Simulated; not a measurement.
# LuAg, PBE: a self-consistent calculation at fixed positions

Program: an electronic-structure code (development build), plane waves with its own PAW datasets. The cell is a known structure type with other elements put in, then strained and with its atoms displaced. It was generated, and needn't be a real material.

## Input

Lengths are in Å, energies in eV and positions fractional. Keys for the starting density, mixing and convergence are left out.

```yaml
crystal:
  lattice:
    - [3.557807, -0.017861, 0.033611]
    - [-0.017861, 3.582924, -0.021154]
    - [0.033611, -0.021154, 3.510805]
  atoms:
    - { symbol: Lu, position: [0.03438, 0.99601, 0.056761] }
    - { symbol: Ag, position: [0.465658, 0.534505, 0.49063] }
kpoints:
  mp_grid: { grid: [5, 5, 5], shift: [0.5, 0.5, 0.0] }
magnetization:
  spin_polarized: false
scf:
  occupations: { method: fermi_dirac }
  lower_state_search: "off"
hamiltonian:
  pseudopotentials: { kind: paw }
  xc: pbe
basis:
  ecutwfc: 420
```

## Result

- Free energy: -22323.4301 eV per cell, -11161.7150 eV per atom (its zero depends on the PAW datasets)
- Energy extrapolated to zero smearing: -22323.4124 eV per cell
- Valence electrons: 44
- k-points at the start of the run: 63
- Spin: not polarised

Electrons near each atom are the smooth valence density's integral over a sphere (radii in Å: Lu 1.40, Ag 1.40). The spheres may overlap, only waves up to 11 Å⁻¹ are summed, and the values aren't ionic charges.

| Atom | Electrons |
|---|---|
| Lu 1 | 22.85 |
| Ag 2 | 18.19 |

Long-wave Fourier components of the smooth valence density, as its integral over the cell times exp(-iG·r), in electrons:

| h k l | d, Å | Re | Im |
|---|---|---|---|
| 0 1 0 | 3.583 | 4.97 | 3.53 |
| 1 0 0 | 3.557 | 4.53 | -7.06 |
| 0 0 1 | 3.510 | 3.47 | -7.35 |
| 1 -1 0 | 2.537 | 24.8 | 0.92 |
| 1 0 1 | 2.522 | 23.3 | -5.34 |
| 0 1 -1 | 2.522 | 24.6 | 2.74 |
| 1 1 0 | 2.512 | 25.8 | -2.91 |
| 0 1 1 | 2.493 | 25.0 | -6.63 |
| 1 0 -1 | 2.475 | 25.5 | 3.78 |
| 1 -1 1 | 2.078 | 3.21 | -11.5 |
| 1 1 1 | 2.048 | 2.54 | -7.22 |
| 1 1 -1 | 2.038 | 4.24 | 2.63 |
| 1 -1 -1 | 2.035 | 4.89 | -1.60 |
| 0 2 0 | 1.791 | 17.4 | -2.41 |

This state isn't known to be the ground state.
